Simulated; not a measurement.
# Fe6P3, PBE: a self-consistent calculation at fixed positions

Program: an electronic-structure code (development build), plane waves with its own PAW datasets. The cell is a known structure type with other elements put in, then strained and with its atoms displaced. It was generated, and needn't be a real material.

## Input

Lengths are in Å, energies in eV and positions fractional. Keys for the starting density, mixing and convergence are left out.

```yaml
crystal:
  lattice:
    - [5.96473, -0.008481, 0.00405]
    - [-2.98971, 5.151306, -0.010974]
    - [0.002302, -0.005873, 3.405268]
  atoms:
    - { symbol: Fe, position: [0.743185, 0.96603, 0.989407] }
    - { symbol: Fe, position: [0.043943, 0.81648, 0.999817] }
    - { symbol: Fe, position: [0.210233, 0.231169, 0.115001] }
    - { symbol: P, position: [0.336464, 0.658893, 0.165512] }
    - { symbol: P, position: [0.65684, 0.3269, 0.768426] }
    - { symbol: Fe, position: [0.329698, 0.998693, 0.554222] }
    - { symbol: Fe, position: [0.951604, 0.39827, 0.477547] }
    - { symbol: Fe, position: [0.603456, 0.637984, 0.491445] }
    - { symbol: P, position: [0.991612, 0.020388, 0.48918] }
kpoints:
  mp_grid: { grid: [4, 4, 5], shift: [0.0, 0.0, 0.0] }
magnetization:
  spin_polarized: false
scf:
  occupations: { method: fermi_dirac }
  lower_state_search: "off"
hamiltonian:
  pseudopotentials: { kind: paw }
  xc: pbe
basis:
  ecutwfc: 420
```

## Result

- Free energy: -29146.7930 eV per cell, -3238.5326 eV per atom (its zero depends on the PAW datasets)
- Energy extrapolated to zero smearing: -29146.5506 eV per cell
- Valence electrons: 111
- k-points at the start of the run: 42
- Spin: not polarised

Electrons near each atom are the smooth valence density's integral over a sphere (radii in Å: Fe 1.40, P 1.39). The spheres may overlap, only waves up to 11 Å⁻¹ are summed, and the values aren't ionic charges.

| Atom | Electrons |
|---|---|
| Fe 1 | 16.55 |
| Fe 2 | 16.72 |
| Fe 3 | 16.96 |
| P 4 | 5.38 |
| P 5 | 5.69 |
| Fe 6 | 16.65 |
| Fe 7 | 16.36 |
| Fe 8 | 16.41 |
| P 9 | 7.07 |

Long-wave Fourier components of the smooth valence density, as its integral over the cell times exp(-iG·r), in electrons:

| h k l | d, Å | Re | Im |
|---|---|---|---|
| 1 -1 0 | 5.167 | 12.3 | -2.13 |
| 1 0 0 | 5.155 | 11.7 | -2.92 |
| 0 1 0 | 5.147 | 14.8 | 3.68 |
| 0 0 1 | 3.405 | -3.24 | -5.52 |
| 2 -1 0 | 2.982 | -31.4 | -5.36 |
| 1 -2 0 | 2.978 | -4.77 | -13.4 |
| 1 1 0 | 2.971 | -12.5 | -15.1 |
| 1 -1 1 | 2.847 | 21.3 | -4.02 |
| 0 1 -1 | 2.845 | 25.3 | -2.06 |
| 1 0 -1 | 2.842 | 19.9 | 3.43 |
| 1 0 1 | 2.841 | 7.29 | -6.43 |
| 1 -1 -1 | 2.840 | 7.62 | 13.0 |
| 0 1 1 | 2.836 | 14.4 | 8.11 |
| 2 -2 0 | 2.584 | 2.11 | 10.7 |

This state isn't known to be the ground state.
